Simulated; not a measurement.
# Tl2Ge2Sm2, BLYP: a self-consistent calculation at fixed positions

Program: an electronic-structure code (development build), plane waves with its own PAW datasets. The cell is a known structure type with other elements put in, then strained and with its atoms displaced. It was generated, and needn't be a real material.

## Input

Lengths are in Å, energies in eV and positions fractional. Keys for the starting density, mixing and convergence are left out.

```yaml
crystal:
  lattice:
    - [-0.05138, 4.325249, -0.020063]
    - [4.416437, -0.05138, -0.027618]
    - [2.235008, 2.175058, -8.198169]
  atoms:
    - { symbol: Tl, position: [0.572657, 0.925652, 0.007631] }
    - { symbol: Tl, position: [0.968762, 0.536116, 0.968358] }
    - { symbol: Ge, position: [0.110401, 0.077957, 0.756499] }
    - { symbol: Ge, position: [0.835621, 0.857681, 0.251483] }
    - { symbol: Sm, position: [0.391167, 0.325534, 0.356194] }
    - { symbol: Sm, position: [0.67756, 0.724821, 0.608044] }
kpoints:
  mp_grid: { grid: [4, 4, 3], shift: [0.5, 0.0, 0.0] }
magnetization:
  spin_polarized: false
scf:
  occupations: { method: fermi_dirac }
  lower_state_search: "off"
hamiltonian:
  pseudopotentials: { kind: paw }
  xc: blyp
basis:
  ecutwfc: 420
```

## Result

- Free energy: -48074.6525 eV per cell, -8012.4421 eV per atom (its zero depends on the PAW datasets)
- Energy extrapolated to zero smearing: -48074.1567 eV per cell
- Valence electrons: 86
- k-points at the start of the run: 24
- Spin: not polarised

Electrons near each atom are the smooth valence density's integral over a sphere (radii in Å: Tl 1.40, Ge 1.40, Sm 1.40). The spheres may overlap, only waves up to 11 Å⁻¹ are summed, and the values aren't ionic charges.

| Atom | Electrons |
|---|---|
| Tl 1 | 11.60 |
| Tl 2 | 11.58 |
| Ge 3 | 13.01 |
| Ge 4 | 13.04 |
| Sm 5 | 13.74 |
| Sm 6 | 13.72 |

Long-wave Fourier components of the smooth valence density, as its integral over the cell times exp(-iG·r), in electrons:

| h k l | d, Å | Re | Im |
|---|---|---|---|
| 0 0 1 | 8.174 | 3.53 | -0.55 |
| 0 1 1 | 4.276 | 3.52 | 7.13 |
| 0 1 0 | 4.249 | 9.60 | 10.9 |
| 1 0 1 | 4.190 | 15.2 | 10.7 |
| 1 0 0 | 4.171 | 1.70 | 11.3 |
| 0 0 2 | 4.087 | -5.49 | 3.76 |
| 0 1 2 | 3.452 | 2.64 | 0.36 |
| 0 1 -1 | 3.409 | 3.59 | -0.62 |
| 1 0 2 | 3.403 | 2.10 | 6.98 |
| 1 0 -1 | 3.372 | 3.40 | -6.22 |
| 1 -1 0 | 3.127 | 25.4 | 1.20 |
| 1 1 1 | 3.054 | 21.1 | 1.29 |
| 1 -1 -1 | 2.922 | -20.7 | 4.84 |
| 1 -1 1 | 2.918 | -21.0 | 0.57 |

A later search on this cell and these settings reached a state 1.3 meV per atom lower, so the state above isn't the ground state.
